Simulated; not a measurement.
# I6Cs2Pt, r2SCAN: a self-consistent calculation at fixed positions

Program: an electronic-structure code (development build), plane waves with its own PAW datasets. The cell is strained, with displaced atoms. It was generated, and needn't be a real material.

## Input

Lengths are in Å, energies in eV and positions fractional. Keys for the starting density, mixing and convergence are left out.

```yaml
crystal:
  lattice:
    - [-0.004642, 5.52322, 5.551077]
    - [5.50459, -0.008062, 5.554497]
    - [5.491277, 5.513327, 0.005251]
  atoms:
    - { symbol: I, position: [0.738353, 0.191797, 0.242144] }
    - { symbol: I, position: [0.233511, 0.784879, 0.219282] }
    - { symbol: I, position: [0.211611, 0.781037, 0.77054] }
    - { symbol: I, position: [0.738517, 0.225063, 0.778616] }
    - { symbol: I, position: [0.208712, 0.252414, 0.779618] }
    - { symbol: I, position: [0.742914, 0.746419, 0.223809] }
    - { symbol: Cs, position: [0.207572, 0.261015, 0.263788] }
    - { symbol: Cs, position: [0.730557, 0.737441, 0.759115] }
    - { symbol: Pt, position: [0.985054, 0.033531, 0.005762] }
kpoints:
  mp_grid: { grid: [3, 3, 3], shift: [0.5, 0.5, 0.5] }
magnetization:
  spin_polarized: false
scf:
  occupations: { method: cold, width: 0.0349 }
  lower_state_search: "off"
hamiltonian:
  pseudopotentials: { kind: paw }
  xc: r2scan
basis:
  ecutwfc: 500
```

## Result

- Free energy: -69082.6664 eV per cell, -7675.8518 eV per atom (its zero depends on the PAW datasets)
- Energy extrapolated to zero smearing: -69082.6664 eV per cell
- Valence electrons: 138
- k-points at the start of the run: 14
- Spin: not polarised

Electrons near each atom are the smooth valence density's integral over a sphere (radii in Å: I 1.40, Cs 1.40, Pt 1.40). The spheres may overlap, only waves up to 11 Å⁻¹ are summed, and the values aren't ionic charges.

| Atom | Electrons |
|---|---|
| I 1 | 15.48 |
| I 2 | 15.17 |
| I 3 | 15.15 |
| I 4 | 15.14 |
| I 5 | 15.20 |
| I 6 | 15.09 |
| Cs 7 | 6.70 |
| Cs 8 | 6.70 |
| Pt 9 | 17.50 |

Long-wave Fourier components of the smooth valence density, as the integral over the cell of the density times exp(-iG·r), in electrons:

| h k l | d, Å | Re | Im |
|---|---|---|---|
| 0 1 0 | 6.388 | 27.7 | -2.68 |
| 1 0 0 | 6.383 | 22.9 | 2.65 |
| 1 1 1 | 6.376 | 22.0 | -0.89 |
| 0 0 1 | 6.368 | 29.0 | -0.70 |
| 1 1 0 | 5.550 | 30.1 | -0.40 |
| 1 0 1 | 5.522 | 31.5 | 4.06 |
| 0 1 1 | 5.500 | 32.2 | -5.00 |
| 2 1 1 | 3.915 | -3.68 | -0.44 |
| 0 1 -1 | 3.914 | -1.35 | 1.89 |
| 1 2 1 | 3.910 | 1.13 | -12.2 |
| 1 0 -1 | 3.904 | -1.39 | -2.56 |
| 1 -1 0 | 3.903 | -1.58 | 4.67 |
| 1 1 2 | 3.891 | -1.35 | -4.19 |
| 1 2 0 | 3.345 | 27.6 | -0.50 |

This state isn't known to be the ground state.
